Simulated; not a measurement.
# ZrK2B2O6, PBE: a self-consistent calculation at fixed positions

Program: an electronic-structure code (development build), plane waves with its own PAW datasets. The cell matches entry 4331426 of the Crystallography Open Database, at 0.992 times its volume per atom.

## Input

Lengths are in Å, energies in eV and positions fractional. Keys for the starting density, mixing and convergence are left out.

```yaml
crystal:
  lattice:
    - [2.634663, 4.563368, 0.0]
    - [-2.634663, 4.563368, 0.0]
    - [0.0, -3.042245, 5.824216]
  atoms:
    - { symbol: Zr, position: [0.0, 0.0, 0.0] }
    - { symbol: K, position: [0.20963, 0.20963, 0.62889] }
    - { symbol: K, position: [0.79037, 0.79037, 0.37111] }
    - { symbol: B, position: [0.4033, 0.4034, 0.21] }
    - { symbol: B, position: [0.5967, 0.5966, 0.79] }
    - { symbol: O, position: [0.25359, 0.25359, 0.21267] }
    - { symbol: O, position: [0.70549, 0.25359, 0.21267] }
    - { symbol: O, position: [0.25359, 0.70549, 0.21267] }
    - { symbol: O, position: [0.29451, 0.74641, 0.78733] }
    - { symbol: O, position: [0.74641, 0.74641, 0.78733] }
    - { symbol: O, position: [0.74641, 0.29451, 0.78733] }
kpoints:
  mp_grid: { grid: [4, 4, 3], shift: [0.0, 0.0, 0.5] }
magnetization:
  spin_polarized: false
scf:
  occupations: { method: fermi_dirac, width: 0.0484 }
  lower_state_search: "off"
hamiltonian:
  pseudopotentials: { kind: paw }
  xc: pbe
basis:
  ecutwfc: 420
```

## Result

- Free energy: -10989.7918 eV per cell, -999.0720 eV per atom (its zero depends on the PAW datasets)
- Energy extrapolated to zero smearing: -10989.7918 eV per cell
- Valence electrons: 72
- k-points at the start of the run: 26
- Spin: not polarised

Electrons near each atom are the smooth valence density's integral over a sphere (radii in Å: Zr 1.40, K 1.40, B 1.15, O 0.95). The spheres may overlap, only waves up to 11 Å⁻¹ are summed, and the values aren't ionic charges.

| Atom | Electrons |
|---|---|
| Zr 1 | 10.41 |
| K 2 | 7.88 |
| K 3 | 7.88 |
| B 4 | 5.35 |
| B 5 | 5.35 |
| O 6 | 5.91 |
| O 7 | 5.91 |
| O 8 | 5.91 |
| O 9 | 5.91 |
| O 10 | 5.91 |
| O 11 | 5.91 |

Long-wave Fourier components of the smooth valence density, as its integral over the cell times exp(-iG·r), in electrons:

| h k l | d, Å | Re | Im |
|---|---|---|---|
| 0 0 1 | 5.824 | 8.23 | 0.00 |
| 0 1 0 | 4.415 | 5.01 | 0.00 |
| 1 0 0 | 4.415 | 5.01 | 0.00 |
| 1 1 -1 | 4.415 | 5.01 | 0.00 |
| 0 1 -1 | 4.045 | 7.59 | 0.00 |
| 1 0 -1 | 4.045 | 7.59 | 0.00 |
| 1 1 0 | 4.045 | 7.59 | 0.00 |
| 0 1 1 | 3.155 | -0.33 | 0.00 |
| 1 0 1 | 3.155 | -0.33 | 0.00 |
| 1 1 -2 | 3.155 | -0.33 | 0.00 |
| 0 0 2 | 2.912 | -20.8 | 0.00 |
| 0 1 -2 | 2.775 | 22.9 | 0.00 |
| 1 0 -2 | 2.775 | 22.9 | 0.00 |
| 1 1 1 | 2.775 | 22.9 | 0.00 |

This state isn't known to be the ground state.
